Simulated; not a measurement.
# Ru8V4, PBE: a self-consistent calculation at fixed positions

Program: an electronic-structure code (development build), plane waves with its own PAW datasets. The cell is disordered. It was generated, and needn't be a real material.

## Input

Lengths are in Å, energies in eV and positions fractional. Keys for the starting density, mixing and convergence are left out.

```yaml
crystal:
  lattice:
    - [5.601991, -1.478001, -0.905571]
    - [-0.677797, 5.225518, -0.708033]
    - [0.557272, -0.052409, 5.992561]
  atoms:
    - { symbol: Ru, position: [0.907798, 0.25501, 0.942003] }
    - { symbol: Ru, position: [0.954388, 0.177529, 0.541939] }
    - { symbol: Ru, position: [0.288253, 0.62719, 0.925651] }
    - { symbol: Ru, position: [0.315747, 0.132775, 0.043919] }
    - { symbol: Ru, position: [0.611298, 0.83341, 0.67986] }
    - { symbol: Ru, position: [0.714902, 0.42533, 0.379944] }
    - { symbol: Ru, position: [0.677733, 0.971609, 0.193002] }
    - { symbol: Ru, position: [0.651887, 0.526646, 0.002413] }
    - { symbol: V, position: [0.050087, 0.769238, 0.209833] }
    - { symbol: V, position: [0.399482, 0.314693, 0.638467] }
    - { symbol: V, position: [0.169938, 0.815284, 0.615594] }
    - { symbol: V, position: [0.359375, 0.566623, 0.318195] }
kpoints:
  mp_grid: { grid: [4, 4, 3], shift: [0.0, 0.5, 0.5] }
magnetization:
  spin_polarized: false
scf:
  occupations: { method: fermi_dirac, width: 0.0905 }
  lower_state_search: "off"
hamiltonian:
  pseudopotentials: { kind: paw }
  xc: pbe
basis:
  ecutwfc: 420
```

## Result

- Free energy: -58672.0149 eV per cell, -4889.3346 eV per atom (its zero depends on the PAW datasets)
- Energy extrapolated to zero smearing: -58671.8169 eV per cell
- Valence electrons: 180
- k-points at the start of the run: 24
- Spin: not polarised

Electrons near each atom are the smooth valence density's integral over a sphere (radii in Å: Ru 1.40, V 1.40). The spheres may overlap, only waves up to 11 Å⁻¹ are summed, and the values aren't ionic charges.

| Atom | Electrons |
|---|---|
| Ru 1 | 15.54 |
| Ru 2 | 15.50 |
| Ru 3 | 15.87 |
| Ru 4 | 15.44 |
| Ru 5 | 15.43 |
| Ru 6 | 15.57 |
| Ru 7 | 15.64 |
| Ru 8 | 15.97 |
| V 9 | 12.73 |
| V 10 | 12.72 |
| V 11 | 12.46 |
| V 12 | 12.77 |

Long-wave Fourier components of the smooth valence density, as its integral over the cell times exp(-iG·r), in electrons:

| h k l | d, Å | Re | Im |
|---|---|---|---|
| 0 0 1 | 5.901 | 10.2 | -4.27 |
| 1 0 0 | 5.452 | -11.6 | 2.40 |
| 0 1 0 | 4.894 | -8.69 | -0.09 |
| 1 -1 0 | 4.558 | 1.33 | 11.6 |
| 1 0 -1 | 4.282 | -16.3 | -2.38 |
| 0 1 -1 | 4.170 | -8.00 | -3.54 |
| 1 0 1 | 3.775 | 5.20 | -4.63 |
| 1 -1 1 | 3.734 | -16.2 | 0.71 |
| 1 -1 -1 | 3.492 | 9.33 | -4.27 |
| 0 1 1 | 3.462 | 0.30 | 4.00 |
| 1 1 0 | 3.121 | 24.4 | -5.35 |
| 1 1 -1 | 3.007 | -19.6 | -0.46 |
| 0 0 2 | 2.950 | 12.9 | -14.2 |
| 2 -1 0 | 2.865 | -28.5 | -0.95 |

This state isn't known to be the ground state.
